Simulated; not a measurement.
# Zn2Cr4S8, PBE: a self-consistent calculation at fixed positions

Program: an electronic-structure code (development build), plane waves with its own PAW datasets. The cell is a slab in vacuum. It was generated, and needn't be a real material.

## Input

Lengths are in Å, energies in eV and positions fractional. Keys for the starting density, mixing and convergence are left out.

```yaml
crystal:
  lattice:
    - [6.956871, 0.0, 0.0]
    - [-3.541702, 6.011908, 0.0]
    - [0.0, 0.0, 21.58388143]
  atoms:
    - { symbol: Zn, position: [0.321283, 0.190688, 0.49947923] }
    - { symbol: Zn, position: [0.937468, 0.511906, 0.43284154] }
    - { symbol: Cr, position: [0.827198, 0.240021, 0.60618761] }
    - { symbol: Cr, position: [0.284307, 0.685606, 0.59998003] }
    - { symbol: Cr, position: [0.620719, 0.887341, 0.46048267] }
    - { symbol: Cr, position: [0.82877, 0.691873, 0.59748456] }
    - { symbol: S, position: [0.470959, 0.565088, 0.54303993] }
    - { symbol: S, position: [0.323816, 0.711641, 0.40223875] }
    - { symbol: S, position: [0.284087, 0.199739, 0.3941103] }
    - { symbol: S, position: [0.74092, 0.715934, 0.39381239] }
    - { symbol: S, position: [0.914338, 0.992716, 0.53215677] }
    - { symbol: S, position: [0.765964, 0.196847, 0.39805211] }
    - { symbol: S, position: [0.470821, 0.043662, 0.54152537] }
    - { symbol: S, position: [0.983694, 0.544975, 0.54728798] }
kpoints:
  mp_grid: { grid: [3, 3, 1], shift: [0.5, 0.5, 0.0] }
magnetization:
  spin_polarized: false
scf:
  occupations: { method: fermi_dirac, width: 0.0229 }
  lower_state_search: "off"
hamiltonian:
  pseudopotentials: { kind: paw }
  xc: pbe
efield:
  axis: 3
  dipole_correction: true
basis:
  ecutwfc: 420
```

## Result

- Free energy: -27358.1625 eV per cell, -1954.1545 eV per atom (its zero depends on the PAW datasets)
- Energy extrapolated to zero smearing: -27358.1225 eV per cell
- Valence electrons: 128
- k-points at the start of the run: 5
- Spin: not polarised

Electrons near each atom are the smooth valence density's integral over a sphere (radii in Å: Zn 1.40, Cr 1.40, S 1.32). The spheres may overlap, only waves up to 11 Å⁻¹ are summed, and the values aren't ionic charges.

| Atom | Electrons |
|---|---|
| Zn 1 | 11.67 |
| Zn 2 | 11.51 |
| Cr 3 | 13.02 |
| Cr 4 | 13.39 |
| Cr 5 | 13.62 |
| Cr 6 | 13.32 |
| S 7 | 5.36 |
| S 8 | 5.19 |
| S 9 | 4.96 |
| S 10 | 5.08 |
| S 11 | 5.34 |
| S 12 | 5.35 |
| S 13 | 5.52 |
| S 14 | 5.73 |

Long-wave Fourier components of the smooth valence density, as its integral over the cell times exp(-iG·r), in electrons:

| h k l | d, Å | Re | Im |
|---|---|---|---|
| 0 0 1 | 21.584 | -111 | 8.03 |
| 0 0 2 | 10.792 | 68.7 | -12.7 |
| 0 0 3 | 7.195 | -18.5 | 12.1 |
| 1 -1 0 | 6.049 | -15.8 | 6.88 |
| 0 1 0 | 6.012 | -4.62 | 11.8 |
| 1 0 0 | 5.994 | 1.73 | 14.4 |
| 1 -1 1 | 5.825 | 11.6 | -10.5 |
| 1 -1 -1 | 5.825 | 13.1 | -0.60 |
| 0 1 1 | 5.791 | -1.51 | -13.6 |
| 0 1 -1 | 5.791 | 6.45 | -5.80 |
| 1 0 1 | 5.776 | -1.87 | -6.40 |
| 1 0 -1 | 5.776 | 1.88 | -16.6 |
| 0 0 4 | 5.396 | -20.2 | -6.04 |
| 1 -1 2 | 5.277 | -2.99 | 8.45 |

This state isn't known to be the ground state.
